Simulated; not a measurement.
# As4Se6, r2SCAN: a self-consistent calculation at fixed positions

Program: an electronic-structure code (development build), plane waves with its own PAW datasets. The cell is a slab in vacuum. It was generated, and needn't be a real material.

## Input

Lengths are in Å, energies in eV and positions fractional. Keys for the starting density, mixing and convergence are left out.

```yaml
crystal:
  lattice:
    - [3.879191, 0.0, 0.0]
    - [0.52942, -9.548368, 0.0]
    - [0.0, 0.0, 22.55571964]
  atoms:
    - { symbol: As, position: [0.067361, 0.860362, 0.43034711] }
    - { symbol: As, position: [0.562796, 0.158901, 0.48462394] }
    - { symbol: As, position: [0.559936, 0.557714, 0.37684455] }
    - { symbol: As, position: [0.071903, 0.462653, 0.53571472] }
    - { symbol: Se, position: [0.548396, 0.744949, 0.62315545] }
    - { symbol: Se, position: [0.548009, 0.302176, 0.58262377] }
    - { symbol: Se, position: [0.574495, 0.672417, 0.4739225] }
    - { symbol: Se, position: [0.065018, 0.341088, 0.44252262] }
    - { symbol: Se, position: [0.064693, 0.981765, 0.53115211] }
    - { symbol: Se, position: [0.578522, 0.035212, 0.38630715] }
kpoints:
  mp_grid: { grid: [5, 2, 1], shift: [0.5, 0.5, 0.0] }
magnetization:
  spin_polarized: false
scf:
  occupations: { method: fermi_dirac }
  lower_state_search: "off"
hamiltonian:
  pseudopotentials: { kind: paw }
  xc: r2scan
efield:
  axis: 3
  dipole_correction: true
basis:
  ecutwfc: 500
```

## Result

- Free energy: -52323.2459 eV per cell, -5232.3246 eV per atom (its zero depends on the PAW datasets)
- Energy extrapolated to zero smearing: -52323.1249 eV per cell
- Valence electrons: 156
- k-points at the start of the run: 5
- Spin: not polarised

Electrons near each atom are the smooth valence density's integral over a sphere (radii in Å: As 1.40, Se 1.40). The spheres may overlap, only waves up to 11 Å⁻¹ are summed, and the values aren't ionic charges.

| Atom | Electrons |
|---|---|
| As 1 | 13.69 |
| As 2 | 13.83 |
| As 3 | 13.62 |
| As 4 | 13.73 |
| Se 5 | 14.53 |
| Se 6 | 14.88 |
| Se 7 | 14.90 |
| Se 8 | 14.95 |
| Se 9 | 14.80 |
| Se 10 | 14.93 |

Long-wave Fourier components of the smooth valence density, as its integral over the cell times exp(-iG·r), in electrons:

| h k l | d, Å | Re | Im |
|---|---|---|---|
| 0 0 1 | 22.556 | -137 | -11.3 |
| 0 0 2 | 11.278 | 87.7 | 17.9 |
| 0 1 0 | 9.548 | -1.05 | 0.69 |
| 0 1 1 | 8.793 | -0.37 | -1.21 |
| 0 1 -1 | 8.793 | 1.06 | 6.54 |
| 0 0 3 | 7.519 | -32.4 | -17.6 |
| 0 1 2 | 7.287 | -0.25 | -3.09 |
| 0 1 -2 | 7.287 | 2.65 | -16.8 |
| 0 1 3 | 5.907 | 4.43 | 7.10 |
| 0 1 -3 | 5.907 | -9.17 | 22.9 |
| 0 0 4 | 5.639 | -6.77 | 11.8 |
| 0 1 4 | 4.855 | -10.2 | -6.82 |
| 0 1 -4 | 4.855 | 15.0 | -19.3 |
| 0 2 0 | 4.774 | 1.06 | 3.94 |

This state isn't known to be the ground state.
